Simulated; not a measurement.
# O2Y2Se, r2SCANh: a self-consistent calculation at fixed positions

Program: an electronic-structure code (development build), plane waves with its own PAW datasets. The cell is a known structure type with other elements put in, at an estimated volume. It was generated, and needn't be a real material.

## Input

Lengths are in Å, energies in eV and positions fractional. Keys for the starting density, mixing and convergence are left out.

```yaml
crystal:
  lattice:
    - [3.888462, 0.0, 0.0]
    - [-1.944231, 3.367508, 0.0]
    - [0.0, 0.0, 6.910779]
  atoms:
    - { symbol: O, position: [0.3333, 0.6667, 0.62] }
    - { symbol: O, position: [0.6667, 0.3333, 0.38] }
    - { symbol: "Y", position: [0.3333, 0.6667, 0.29] }
    - { symbol: "Y", position: [0.6667, 0.3333, 0.71] }
    - { symbol: Se, position: [0.0, 0.0, 0.0] }
kpoints:
  mp_grid: { grid: [3, 3, 2], shift: [0, 0, 0] }
magnetization:
  spin_polarized: false
scf:
  occupations: { method: gaussian, width: 0.0112 }
hamiltonian:
  pseudopotentials: { kind: paw }
  xc: r2scanh
basis:
  ecutwfc: 500
```

## Result

The hybrid ran on the mesh above. Its free energy and density were then corrected to a 5×5×3 mesh, by adding the change that an r2SCAN run showed between the two meshes.

- Free energy: -14345.7421 eV per cell, -2869.1484 eV per atom (its zero depends on the PAW datasets)
- Valence electrons: 50
- k-points at the start of the run: 8
- Spin: not polarised

Electrons near each atom are the smooth valence density's integral over a sphere (radii in Å: O 0.95, Y 1.40, Se 1.40). The spheres may overlap, only waves up to 11 Å⁻¹ are summed, and the values aren't ionic charges.

| Atom | Electrons |
|---|---|
| O 1 | 5.74 |
| O 2 | 5.74 |
| Y 3 | 8.83 |
| Y 4 | 8.83 |
| Se 5 | 15.22 |

Long-wave Fourier components of the smooth valence density, as its integral over the cell times exp(-iG·r), in electrons:

| h k l | d, Å | Re | Im |
|---|---|---|---|
| 0 0 1 | 6.911 | 1.88 | 0.00 |
| 0 0 2 | 3.455 | 2.06 | 0.00 |
| 0 1 0 | 3.368 | 0.89 | 0.00 |
| 1 0 0 | 3.368 | 0.89 | 0.00 |
| 1 -1 0 | 3.368 | 0.88 | 0.00 |
| 0 1 1 | 3.027 | 19.1 | 0.00 |
| 0 1 -1 | 3.027 | 12.4 | 0.00 |
| 1 0 1 | 3.027 | 12.4 | 0.00 |
| 1 0 -1 | 3.027 | 19.1 | 0.00 |
| 1 -1 1 | 3.027 | 19.1 | 0.00 |
| 1 -1 -1 | 3.027 | 12.4 | 0.00 |
| 0 1 2 | 2.412 | 15.8 | 0.00 |
| 0 1 -2 | 2.412 | 9.16 | 0.00 |
| 1 0 2 | 2.412 | 9.16 | 0.00 |

This state isn't known to be the ground state.
